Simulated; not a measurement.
# B2Ce2, PBE +U: a self-consistent calculation at fixed positions

Program: an electronic-structure code (development build), plane waves with its own PAW datasets. The cell is a known structure type with other elements put in, at an estimated volume. It was generated, and needn't be a real material.

## Input

Lengths are in Å, energies in eV and positions fractional. Keys for the starting density, mixing and convergence are left out.

```yaml
crystal:
  lattice:
    - [2.71696953, 5.43393906, 2.71696953]
    - [2.71696953, 0.0, 2.71696953]
    - [-2.71696953, 0.0, 2.71696953]
  atoms:
    - { symbol: B, position: [0.0, 0.0, 0.0] }
    - { symbol: B, position: [0.5, 0.0, 0.5] }
    - { symbol: Ce, position: [0.0, 0.5, 0.5] }
    - { symbol: Ce, position: [0.5, 0.5, 0.0] }
kpoints:
  mp_grid: { grid: [4, 6, 5], shift: [0.5, 0.5, 0.5] }
magnetization:
  spin_polarized: true
scf:
  occupations: { method: fermi_dirac }
hamiltonian:
  pseudopotentials: { kind: paw }
  xc: pbe
  hubbard:
    projectors: all-electron-ortho-atomic
    sites: [{ species: Ce, l: f, u_eff: 5.76 }]
basis:
  ecutwfc: 420
```

## Result

- Free energy: -13459.2531 eV per cell, -3364.8133 eV per atom (its zero depends on the PAW datasets)
- Energy extrapolated to zero smearing: -13459.1563 eV per cell
- Valence electrons: 30
- k-points at the start of the run: 36
- Spin: collinear
- Total spin moment of the cell: about 3.4 μB

Electrons near each atom are the smooth valence density's integral over a sphere (radii in Å: B 1.15, Ce 1.40). The spheres may overlap, only waves up to 11 Å⁻¹ are summed, and the values aren't ionic charges. The spin moments are the program's own, from other spheres that don't overlap.

| Atom | Electrons | Spin moment, μB |
|---|---|---|
| B 1 | 2.54 | 0.26 |
| B 2 | 2.54 | 0.26 |
| Ce 3 | 9.43 | 1.05 |
| Ce 4 | 9.43 | 1.05 |

Long-wave Fourier components of the smooth valence density, as its integral over the cell times exp(-iG·r), in electrons:

| h k l | d, Å | Re | Im |
|---|---|---|---|
| 0 1 0 | 3.137 | -6.88 | 0.00 |
| 1 0 1 | 3.137 | -6.89 | 0.00 |
| 1 0 -1 | 3.137 | -6.89 | 0.00 |
| 2 1 0 | 3.137 | -6.90 | 0.00 |
| 1 1 1 | 2.717 | 9.93 | 0.00 |
| 1 1 -1 | 2.717 | 9.93 | 0.00 |
| 2 0 0 | 2.717 | 9.94 | 0.00 |
| 0 0 2 | 1.921 | 3.20 | 0.00 |
| 1 -1 1 | 1.921 | 3.14 | 0.00 |
| 1 -1 -1 | 1.921 | 3.14 | 0.00 |
| 2 2 0 | 1.921 | 3.18 | 0.00 |
| 3 1 1 | 1.921 | 3.19 | 0.00 |
| 3 1 -1 | 1.921 | 3.19 | 0.00 |
| 0 1 2 | 1.638 | -0.31 | 0.00 |

This state isn't known to be the ground state. An open f shell has many self-consistent states, and a run often ends in a higher one.
